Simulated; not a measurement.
# Al8MgMn4, PBE: a self-consistent calculation at fixed positions

Program: an electronic-structure code (development build), plane waves with its own PAW datasets. The cell is a known structure type with other elements put in, then strained and with its atoms displaced. It was generated, and needn't be a real material.

## Input

Lengths are in Å, energies in eV and positions fractional. Keys for the starting density, mixing and convergence are left out.

```yaml
crystal:
  lattice:
    - [-0.102089, -0.113362, 5.015668]
    - [4.387953, -4.314287, 2.517659]
    - [4.320834, 4.145079, -2.695588]
  atoms:
    - { symbol: Al, position: [0.507531, 0.772547, 0.78707] }
    - { symbol: Al, position: [0.270558, 0.225848, 0.769225] }
    - { symbol: Al, position: [0.481155, 0.216818, 0.195296] }
    - { symbol: Al, position: [0.712518, 0.797738, 0.228264] }
    - { symbol: Al, position: [0.953519, 0.361888, 0.326163] }
    - { symbol: Al, position: [0.347349, 0.657976, 0.310534] }
    - { symbol: Al, position: [0.004306, 0.64252, 0.664494] }
    - { symbol: Al, position: [0.65887, 0.355785, 0.642342] }
    - { symbol: Mg, position: [0.021454, 0.000216, 0.025217] }
    - { symbol: Mn, position: [0.527521, 0.021617, 0.534757] }
    - { symbol: Mn, position: [0.519115, 0.501554, 0.012076] }
    - { symbol: Mn, position: [0.003403, 0.997303, 0.492215] }
    - { symbol: Mn, position: [0.010023, 0.469572, 0.977948] }
kpoints:
  mp_grid: { grid: [4, 3, 3], shift: [0.5, 0.0, 0.5] }
magnetization:
  spin_polarized: false
scf:
  occupations: { method: fermi_dirac, width: 0.0416 }
  lower_state_search: "off"
hamiltonian:
  pseudopotentials: { kind: paw }
  xc: pbe
basis:
  ecutwfc: 420
```

## Result

- Free energy: -21819.4032 eV per cell, -1678.4156 eV per atom (its zero depends on the PAW datasets)
- Energy extrapolated to zero smearing: -21819.3766 eV per cell
- Valence electrons: 94
- k-points at the start of the run: 18
- Spin: not polarised

Electrons near each atom are the smooth valence density's integral over a sphere (radii in Å: Al 1.40, Mg 1.40, Mn 1.40). The spheres may overlap, only waves up to 11 Å⁻¹ are summed, and the values aren't ionic charges.

| Atom | Electrons |
|---|---|
| Al 1 | 2.53 |
| Al 2 | 2.68 |
| Al 3 | 2.69 |
| Al 4 | 2.54 |
| Al 5 | 2.53 |
| Al 6 | 2.37 |
| Al 7 | 2.42 |
| Al 8 | 2.43 |
| Mg 9 | 8.96 |
| Mn 10 | 14.85 |
| Mn 11 | 15.16 |
| Mn 12 | 14.93 |
| Mn 13 | 15.15 |

Long-wave Fourier components of the smooth valence density, as its integral over the cell times exp(-iG·r), in electrons:

| h k l | d, Å | Re | Im |
|---|---|---|---|
| 0 1 0 | 6.145 | 5.65 | -4.04 |
| 0 0 1 | 5.898 | 6.67 | 1.44 |
| 1 0 -1 | 4.422 | 5.57 | -1.16 |
| 1 1 -1 | 4.386 | 6.19 | -0.25 |
| 0 1 1 | 4.349 | -38.5 | -0.93 |
| 1 1 0 | 4.263 | 6.60 | -0.94 |
| 1 0 0 | 4.205 | 6.28 | 1.76 |
| 0 1 -1 | 4.167 | -39.6 | -0.60 |
| 1 0 -2 | 3.112 | 6.81 | -6.77 |
| 1 -1 -1 | 3.112 | 7.70 | 6.84 |
| 1 2 -1 | 3.075 | 6.48 | 0.70 |
| 0 2 0 | 3.073 | 45.6 | 1.40 |
| 1 1 -2 | 3.065 | 6.93 | 0.85 |
| 1 2 0 | 3.065 | 7.35 | 8.82 |

This state isn't known to be the ground state.
